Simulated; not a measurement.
# EuSb2Cl6, RPBE +U: a self-consistent calculation at fixed positions

Program: an electronic-structure code (development build), plane waves with its own PAW datasets. The cell is a known structure type with other elements put in, at an estimated volume. It was generated, and needn't be a real material.

## Input

Lengths are in Å, energies in eV and positions fractional. Keys for the starting density, mixing and convergence are left out.

```yaml
crystal:
  lattice:
    - [0.0, 5.001205, 5.001205]
    - [5.001205, 0.0, 5.001205]
    - [5.001205, 5.001205, 0.0]
  atoms:
    - { symbol: Eu, position: [0.0, 0.0, 0.0] }
    - { symbol: Sb, position: [0.25, 0.25, 0.25] }
    - { symbol: Sb, position: [0.75, 0.75, 0.75] }
    - { symbol: Cl, position: [0.76, 0.24, 0.24] }
    - { symbol: Cl, position: [0.24, 0.76, 0.24] }
    - { symbol: Cl, position: [0.24, 0.76, 0.76] }
    - { symbol: Cl, position: [0.76, 0.24, 0.76] }
    - { symbol: Cl, position: [0.24, 0.24, 0.76] }
    - { symbol: Cl, position: [0.76, 0.76, 0.24] }
kpoints:
  mp_grid: { grid: [3, 3, 3], shift: [0.0, 0.0, 0.0] }
magnetization:
  spin_polarized: false
scf:
  occupations: { method: fermi_dirac }
hamiltonian:
  pseudopotentials: { kind: paw }
  xc: rpbe
  hubbard:
    projectors: all-electron-ortho-atomic
    sites: [{ species: Eu, l: f, u: 5.27, j: 0.42 }]
basis:
  ecutwfc: 420
```

## Result

- Free energy: -28259.7954 eV per cell, -3139.9773 eV per atom (its zero depends on the PAW datasets)
- Energy extrapolated to zero smearing: -28259.6255 eV per cell
- Valence electrons: 89
- k-points at the start of the run: 14 (the crystal's symmetry wasn't imposed)
- Spin: not polarised

Electrons near each atom are the smooth valence density's integral over a sphere (radii in Å: Eu 1.40, Sb 1.40, Cl 1.28). The spheres may overlap, only waves up to 11 Å⁻¹ are summed, and the values aren't ionic charges.

| Atom | Electrons |
|---|---|
| Eu 1 | 15.31 |
| Sb 2 | 12.57 |
| Sb 3 | 12.57 |
| Cl 4 | 6.27 |
| Cl 5 | 6.27 |
| Cl 6 | 6.27 |
| Cl 7 | 6.27 |
| Cl 8 | 6.27 |
| Cl 9 | 6.27 |

Eigenvalues of the Hubbard occupation matrices (for one spin):

- Eu 1 4f: 0.00 0.04 0.04 0.04 1.00 1.00 1.00

Long-wave Fourier components of the smooth valence density, as its integral over the cell times exp(-iG·r), in electrons:

| h k l | d, Å | Re | Im |
|---|---|---|---|
| 0 1 0 | 5.775 | 16.2 | 0.00 |
| 1 0 0 | 5.775 | 16.2 | 0.00 |
| 1 1 1 | 5.775 | 16.2 | 0.00 |
| 0 0 1 | 5.775 | 16.2 | 0.00 |
| 0 1 1 | 5.001 | 1.00 | 0.00 |
| 1 0 1 | 5.001 | 1.00 | 0.00 |
| 1 1 0 | 5.001 | 1.00 | 0.00 |
| 1 -1 0 | 3.536 | 22.1 | 0.00 |
| 1 2 1 | 3.536 | 22.1 | 0.00 |
| 2 1 1 | 3.536 | 22.1 | 0.00 |
| 0 1 -1 | 3.536 | 22.1 | 0.00 |
| 1 0 -1 | 3.536 | 22.1 | 0.00 |
| 1 1 2 | 3.536 | 22.1 | 0.00 |
| 0 1 2 | 3.016 | 9.16 | 0.00 |

This state isn't known to be the ground state.
